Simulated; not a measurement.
# Sn4Cu4Gd3, PBE: a self-consistent calculation at fixed positions

Program: an electronic-structure code (development build), plane waves with its own PAW datasets. The cell is disordered. It was generated, and needn't be a real material.

## Input

Lengths are in Å, energies in eV and positions fractional. Keys for the starting density, mixing and convergence are left out.

```yaml
crystal:
  lattice:
    - [6.446172, 0.397826, 0.042334]
    - [0.936328, 6.069915, 0.018391]
    - [-0.075627, -0.075391, 6.102198]
  atoms:
    - { symbol: Sn, position: [0.316856, 0.776751, 0.739722] }
    - { symbol: Sn, position: [0.978324, 0.602314, 0.736082] }
    - { symbol: Cu, position: [0.363119, 0.864093, 0.334465] }
    - { symbol: Cu, position: [0.765372, 0.948541, 0.547995] }
    - { symbol: Cu, position: [0.527974, 0.489515, 0.493667] }
    - { symbol: Cu, position: [0.905371, 0.287791, 0.451993] }
    - { symbol: Gd, position: [0.574605, 0.170142, 0.146246] }
    - { symbol: Gd, position: [0.131436, 0.545926, 0.192554] }
    - { symbol: Gd, position: [0.007714, 0.147254, 0.89806] }
    - { symbol: Sn, position: [0.679599, 0.609967, 0.065206] }
    - { symbol: Sn, position: [0.411665, 0.171625, 0.695069] }
kpoints:
  mp_grid: { grid: [3, 3, 3], shift: [0.5, 0.5, 0.5] }
magnetization:
  spin_polarized: false
scf:
  occupations: { method: fermi_dirac }
  lower_state_search: "off"
hamiltonian:
  pseudopotentials: { kind: paw }
  xc: pbe
basis:
  ecutwfc: 420
```

## Result

- Free energy: -78571.8559 eV per cell, -7142.8960 eV per atom (its zero depends on the PAW datasets)
- Energy extrapolated to zero smearing: -78570.6393 eV per cell
- Valence electrons: 186
- k-points at the start of the run: 14
- Spin: not polarised

Electrons near each atom are the smooth valence density's integral over a sphere (radii in Å: Sn 1.40, Cu 1.40, Gd 1.40). The spheres may overlap, only waves up to 11 Å⁻¹ are summed, and the values aren't ionic charges.

| Atom | Electrons |
|---|---|
| Sn 1 | 12.57 |
| Sn 2 | 12.56 |
| Cu 3 | 18.50 |
| Cu 4 | 18.49 |
| Cu 5 | 18.65 |
| Cu 6 | 18.49 |
| Gd 7 | 15.98 |
| Gd 8 | 15.97 |
| Gd 9 | 16.04 |
| Sn 10 | 12.36 |
| Sn 11 | 12.50 |

Long-wave Fourier components of the smooth valence density, as the integral over the cell of the density times exp(-iG·r), in electrons:

| h k l | d, Å | Re | Im |
|---|---|---|---|
| 1 0 0 | 6.310 | -8.85 | 7.27 |
| 0 0 1 | 6.103 | -28.1 | -2.95 |
| 0 1 0 | 6.000 | -2.66 | -4.76 |
| 1 1 0 | 4.901 | 9.89 | -8.90 |
| 1 0 -1 | 4.396 | 11.8 | -25.5 |
| 1 0 1 | 4.377 | 12.5 | 4.56 |
| 0 1 -1 | 4.300 | -2.78 | -11.3 |
| 0 1 1 | 4.258 | -3.07 | 8.80 |
| 1 -1 0 | 3.949 | -26.3 | 12.0 |
| 1 1 -1 | 3.843 | -10.9 | 5.07 |
| 1 1 1 | 3.800 | -18.5 | -1.08 |
| 1 -1 1 | 3.321 | 7.18 | 6.92 |
| 1 -1 -1 | 3.309 | -2.02 | -35.5 |
| 2 0 0 | 3.155 | 20.2 | 15.1 |

This state isn't known to be the ground state. Spin polarisation was switched off, and a magnetic state may lie much lower.
